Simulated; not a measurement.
# CsTa3O10Ca2, PBEsol: a self-consistent calculation at fixed positions

Program: an electronic-structure code (development build), plane waves with its own PAW datasets. The cell is strained, with displaced atoms. It was generated, and needn't be a real material.

## Input

Lengths are in Å, energies in eV and positions fractional. Keys for the starting density, mixing and convergence are left out.

```yaml
crystal:
  lattice:
    - [3.87469934, -0.00458668, 0.02870552]
    - [-0.00458668, 3.87872115, -0.02553353]
    - [0.11326425, -0.10074843, 15.29024575]
  atoms:
    - { symbol: Cs, position: [0.50148894, 0.49554099, 0.49605096] }
    - { symbol: Ta, position: [0.01305972, 0.99643309, 0.99832064] }
    - { symbol: Ta, position: [0.98837095, 0.99559255, 0.28302979] }
    - { symbol: Ta, position: [0.99874962, 0.00881364, 0.72188121] }
    - { symbol: O, position: [0.99044823, 0.51086843, 0.25398201] }
    - { symbol: O, position: [0.49748231, 0.00348976, 0.25316224] }
    - { symbol: O, position: [0.99864482, 0.49857481, 0.74590594] }
    - { symbol: O, position: [0.49774235, 0.99344509, 0.74615849] }
    - { symbol: O, position: [0.01064099, 0.99659005, 0.1211134] }
    - { symbol: O, position: [0.99990553, 0.00371301, 0.87398705] }
    - { symbol: O, position: [0.00117887, 0.0068656, 0.39255286] }
    - { symbol: O, position: [0.00115893, 0.99130059, 0.60648911] }
    - { symbol: Ca, position: [0.50182436, 0.50802161, 0.1440946] }
    - { symbol: Ca, position: [0.50571506, 0.50463968, 0.85440323] }
    - { symbol: O, position: [0.99445362, 0.49087671, 0.00358699] }
    - { symbol: O, position: [0.49328665, 0.00080531, 0.00103192] }
kpoints:
  mp_grid: { grid: [5, 5, 2], shift: [0.5, 0.5, 0.0] }
magnetization:
  spin_polarized: false
scf:
  occupations: { method: fermi_dirac }
  lower_state_search: "off"
hamiltonian:
  pseudopotentials: { kind: paw }
  xc: pbesol
basis:
  ecutwfc: 420
```

## Result

- Free energy: -44222.0424 eV per cell, -2763.8777 eV per atom (its zero depends on the PAW datasets)
- Energy extrapolated to zero smearing: -44222.0424 eV per cell
- Valence electrons: 128
- k-points at the start of the run: 26
- Spin: not polarised

Electrons near each atom are the smooth valence density's integral over a sphere (radii in Å: Cs 1.40, Ta 1.40, O 0.95, Ca 1.40). The spheres may overlap, only waves up to 11 Å⁻¹ are summed, and the values aren't ionic charges.

| Atom | Electrons |
|---|---|
| Cs 1 | 6.69 |
| Ta 2 | 12.60 |
| Ta 3 | 12.51 |
| Ta 4 | 12.29 |
| O 5 | 5.79 |
| O 6 | 5.78 |
| O 7 | 5.80 |
| O 8 | 5.80 |
| O 9 | 5.75 |
| O 10 | 5.75 |
| O 11 | 5.86 |
| O 12 | 5.74 |
| Ca 13 | 8.36 |
| Ca 14 | 8.38 |
| O 15 | 5.83 |
| O 16 | 5.84 |

Long-wave Fourier components of the smooth valence density, as its integral over the cell times exp(-iG·r), in electrons:

| h k l | d, Å | Re | Im |
|---|---|---|---|
| 0 0 1 | 15.288 | 21.6 | -0.02 |
| 0 0 2 | 7.644 | -15.4 | 0.77 |
| 0 0 3 | 5.096 | 9.98 | -1.57 |
| 0 1 0 | 3.878 | 27.3 | 0.51 |
| 1 0 0 | 3.874 | 27.2 | 0.09 |
| 0 0 4 | 3.822 | 23.4 | -1.41 |
| 0 1 -1 | 3.771 | -0.10 | -0.06 |
| 1 0 1 | 3.769 | 0.87 | -0.63 |
| 0 1 1 | 3.748 | 1.25 | 0.61 |
| 1 0 -1 | 3.743 | 0.04 | -1.11 |
| 0 1 -2 | 3.477 | -5.28 | -1.09 |
| 1 0 2 | 3.477 | -5.37 | -1.18 |
| 0 1 2 | 3.441 | -4.02 | 0.00 |
| 1 0 -2 | 3.435 | -3.93 | -1.77 |

This state isn't known to be the ground state.
